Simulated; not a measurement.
# Se4Ce2Ir2, PBE with spin-orbit coupling: a self-consistent calculation at fixed positions

Program: an electronic-structure code (development build), plane waves with its own PAW datasets. The cell is a known structure type with other elements put in, at an estimated volume. It was generated, and needn't be a real material.

## Input

Lengths are in Å, energies in eV and positions fractional. Keys for the starting density, mixing and convergence are left out.

```yaml
crystal:
  lattice:
    - [0.0, 8.02667328, 0.0]
    - [8.02667328, 0.0, 0.0]
    - [4.01333715, 4.01333715, -6.23795837]
  atoms:
    - { symbol: Se, position: [0.77, 0.77, 0.46] }
    - { symbol: Se, position: [0.52, 0.02, 0.96] }
    - { symbol: Ce, position: [0.0, 0.0, 0.0], spin: 1, spin_axis: [0.0, 1.0, 0.0] }
    - { symbol: Ce, position: [0.75, 0.25, 0.5], spin: 1, spin_axis: [0.0, 1.0, 0.0] }
    - { symbol: Ir, position: [0.54, 0.54, 0.92], spin: 1, spin_axis: [0.0, 1.0, 0.0] }
    - { symbol: Ir, position: [0.29, 0.79, 0.42], spin: 1, spin_axis: [0.0, 1.0, 0.0] }
    - { symbol: Se, position: [0.23, 0.23, 0.54] }
    - { symbol: Se, position: [0.98, 0.48, 0.04] }
kpoints:
  mp_grid: { grid: [3, 3, 3], shift: [0.0, 0.0, 0.0] }
magnetization:
  noncollinear: true
  spin_orbit: true
scf:
  occupations: { method: methfessel_paxton, width: 0.1741 }
hamiltonian:
  pseudopotentials: { kind: paw_fr }
  xc: pbe
basis:
  ecutwfc: 420
```

## Result

- Free energy: -58966.8196 eV per cell, -7370.8524 eV per atom (its zero depends on the PAW datasets)
- Energy extrapolated to zero smearing: -58966.8348 eV per cell
- Valence electrons: 122
- k-points at the start of the run: 12
- Spin: spinor wavefunctions
- Total spin moment of the cell: about (0.0, 3.5, 0.0) μB

Electrons near each atom are the smooth valence density's integral over a sphere (radii in Å: Se 1.40, Ce 1.40, Ir 1.40). The spheres may overlap, only waves up to 11 Å⁻¹ are summed, and the values aren't ionic charges. The spin moments are the program's own, under a smooth weight round each atom that overlaps its neighbours', so an atom can show some of a neighbour's spin and they needn't add up to the total.

| Atom | Electrons | Spin moment (x, y, z), μB |
|---|---|---|
| Se 1 | 14.83 | 0.00, 0.03, 0.00 |
| Se 2 | 14.83 | 0.00, 0.03, 0.00 |
| Ce 3 | 9.19 | 0.00, 0.04, 0.00 |
| Ce 4 | 9.19 | 0.00, 0.18, 0.00 |
| Ir 5 | 15.24 | 0.00, 1.13, 0.00 |
| Ir 6 | 15.23 | 0.00, 1.04, 0.00 |
| Se 7 | 14.82 | 0.00, 0.01, 0.00 |
| Se 8 | 14.82 | 0.00, 0.01, 0.00 |

Long-wave Fourier components of the smooth valence density, as its integral over the cell times exp(-iG·r), in electrons:

| h k l | d, Å | Re | Im |
|---|---|---|---|
| 0 1 0 | 6.750 | 2.12 | 5.28 |
| 0 1 1 | 6.750 | 2.12 | -5.28 |
| 1 0 0 | 6.750 | -5.29 | 2.13 |
| 1 0 1 | 6.750 | -5.29 | -2.13 |
| 1 1 0 | 4.198 | -14.5 | -12.3 |
| 1 1 2 | 4.198 | -14.5 | 12.3 |
| 1 -1 1 | 4.198 | -14.5 | 12.3 |
| 1 -1 -1 | 4.198 | -14.5 | -12.3 |
| 0 2 1 | 4.013 | 89.0 | 0.00 |
| 2 0 1 | 4.013 | 89.0 | 0.00 |
| 0 1 -1 | 3.692 | -19.9 | -3.69 |
| 1 0 -1 | 3.692 | -3.70 | 19.9 |
| 0 1 2 | 3.692 | -19.9 | 3.69 |
| 1 0 2 | 3.692 | -3.70 | -19.9 |

This state isn't known to be the ground state. An open f shell has many self-consistent states, and a run often ends in a higher one.
